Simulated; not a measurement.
# TeCu2Na2O6, PBEsol: a self-consistent calculation at fixed positions

Program: an electronic-structure code (development build), plane waves with its own PAW datasets. The cell is a slab in vacuum. It was generated, and needn't be a real material.

## Input

Lengths are in Å, energies in eV and positions fractional. Keys for the starting density, mixing and convergence are left out.

```yaml
crystal:
  lattice:
    - [8.801451, 0.0, 0.0]
    - [-0.480925, 5.213436, 0.0]
    - [0.0, 0.0, 18.8832976]
  atoms:
    - { symbol: Te, position: [0.348604, 0.713845, 0.55293091] }
    - { symbol: Cu, position: [0.060945, 0.599868, 0.44092343] }
    - { symbol: Cu, position: [0.214147, 0.165257, 0.49286156] }
    - { symbol: Na, position: [0.56422, 0.154602, 0.44226126] }
    - { symbol: Na, position: [0.725306, 0.629249, 0.50028441] }
    - { symbol: O, position: [0.825189, 0.284106, 0.42781421] }
    - { symbol: O, position: [0.339456, 0.878451, 0.46536476] }
    - { symbol: O, position: [0.473267, 0.420523, 0.51319283] }
    - { symbol: O, position: [0.983894, 0.884295, 0.48066386] }
    - { symbol: O, position: [0.146216, 0.48527, 0.54131615] }
    - { symbol: O, position: [0.535084, 0.909306, 0.57218579] }
kpoints:
  mp_grid: { grid: [2, 4, 1], shift: [0.0, 0.5, 0.0] }
magnetization:
  spin_polarized: false
scf:
  occupations: { method: fermi_dirac }
hamiltonian:
  pseudopotentials: { kind: paw }
  xc: pbesol
basis:
  ecutwfc: 420
efield:
  axis: 3
  dipole_correction: true
```

## Result

- Free energy: -26382.6572 eV per cell, -2398.4234 eV per atom (its zero depends on the PAW datasets)
- Energy extrapolated to zero smearing: -26382.4451 eV per cell
- Valence electrons: 108
- k-points at the start of the run: 4
- Spin: not polarised

Electrons near each atom are the smooth valence density's integral over a sphere (radii in Å: Te 1.40, Cu 1.40, Na 1.40, O 0.95). The spheres may overlap, only waves up to 11 Å⁻¹ are summed, and the values aren't ionic charges.

| Atom | Electrons |
|---|---|
| Te 1 | 14.64 |
| Cu 2 | 18.33 |
| Cu 3 | 18.27 |
| Na 4 | 8.37 |
| Na 5 | 8.22 |
| O 6 | 5.28 |
| O 7 | 5.68 |
| O 8 | 5.50 |
| O 9 | 5.36 |
| O 10 | 5.51 |
| O 11 | 5.56 |

Long-wave Fourier components of the smooth valence density, as its integral over the cell times exp(-iG·r), in electrons:

| h k l | d, Å | Re | Im |
|---|---|---|---|
| 0 0 1 | 18.883 | -103 | -5.59 |
| 0 0 2 | 9.442 | 87.6 | 10.4 |
| 1 0 0 | 8.764 | 0.86 | -28.1 |
| 1 0 1 | 7.950 | 2.77 | 17.7 |
| 1 0 -1 | 7.950 | -4.67 | 37.0 |
| 1 0 2 | 6.423 | -5.31 | -7.88 |
| 1 0 -2 | 6.423 | 7.65 | -42.3 |
| 0 0 3 | 6.294 | -66.3 | -13.9 |
| 0 1 0 | 5.213 | -7.59 | 8.68 |
| 1 0 3 | 5.112 | 6.31 | 0.27 |
| 1 0 -3 | 5.112 | -9.03 | 43.1 |
| 0 1 1 | 5.025 | 1.67 | -6.27 |
| 0 1 -1 | 5.025 | 12.4 | -9.30 |
| 0 0 4 | 4.721 | 42.9 | 15.6 |

This state isn't known to be the ground state.
